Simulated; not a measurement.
# KZn4P3, a composed functional: a self-consistent calculation at fixed positions

Program: an electronic-structure code (development build), plane waves with its own PAW datasets. The cell is a known structure type with other elements put in, then strained and with its atoms displaced. It was generated, and needn't be a real material.

## Input

Lengths are in Å, energies in eV and positions fractional. Keys for the starting density, mixing and convergence are left out.

```yaml
crystal:
  lattice:
    - [2.075489, 3.675522, 0.022415]
    - [-2.097817, 3.688413, 0.007416]
    - [0.046845, -2.409399, 11.167841]
  atoms:
    - { symbol: K, position: [0.47816, 0.545981, 0.510712] }
    - { symbol: Zn, position: [0.054316, 0.116973, 0.275033] }
    - { symbol: Zn, position: [0.899926, 0.935609, 0.717148] }
    - { symbol: Zn, position: [0.311834, 0.279507, 0.898293] }
    - { symbol: Zn, position: [0.688289, 0.711773, 0.095299] }
    - { symbol: P, position: [0.221476, 0.194486, 0.66775] }
    - { symbol: P, position: [0.766117, 0.750108, 0.320202] }
    - { symbol: P, position: [0.983612, 0.016575, 0.000935] }
kpoints:
  mp_grid: { grid: [3, 3, 1], shift: [0, 0, 0] }
magnetization:
  spin_polarized: false
scf:
  occupations: { method: fermi_dirac }
hamiltonian:
  pseudopotentials: { kind: paw }
  xc:
    exchange: pbe
    correlation: pbe
    exx: { coeff: 0.321, omega: 0.246 }
basis:
  ecutwfc: 420
```

## Result

The hybrid ran on the mesh above. Its free energy and density were then corrected to a 5×5×2 mesh, by adding the change that a PBE run showed between the two meshes.

- Free energy: -17085.5604 eV per cell, -2135.6951 eV per atom (its zero depends on the PAW datasets)
- Valence electrons: 72
- k-points at the start of the run: 5
- Spin: not polarised

Electrons near each atom are the smooth valence density's integral over a sphere (radii in Å: K 1.40, Zn 1.40, P 1.39). The spheres may overlap, only waves up to 11 Å⁻¹ are summed, and the values aren't ionic charges.

| Atom | Electrons |
|---|---|
| K 1 | 7.91 |
| Zn 2 | 11.19 |
| Zn 3 | 11.19 |
| Zn 4 | 10.99 |
| Zn 5 | 11.04 |
| P 6 | 4.56 |
| P 7 | 4.54 |
| P 8 | 4.43 |

Long-wave Fourier components of the smooth valence density, as the integral over the cell of the density times exp(-iG·r), in electrons:

| h k l | d, Å | Re | Im |
|---|---|---|---|
| 0 0 1 | 11.177 | 6.54 | 0.63 |
| 0 0 2 | 5.589 | -6.32 | -2.04 |
| 0 0 3 | 3.726 | 6.52 | 2.17 |
| 1 1 -1 | 3.657 | 5.34 | -0.01 |
| 0 1 0 | 3.618 | 9.16 | -1.07 |
| 1 0 0 | 3.604 | 6.55 | 1.81 |
| 1 1 0 | 3.602 | -2.54 | -2.54 |
| 0 1 -1 | 3.559 | -3.34 | -3.60 |
| 1 0 -1 | 3.532 | -6.57 | 2.42 |
| 1 1 -2 | 3.361 | 2.48 | 1.34 |
| 1 0 1 | 3.337 | 4.62 | -0.85 |
| 0 1 1 | 3.336 | 5.87 | 0.63 |
| 1 1 1 | 3.239 | -34.2 | 1.01 |
| 0 1 -2 | 3.202 | -34.3 | 4.73 |

This state isn't known to be the ground state.
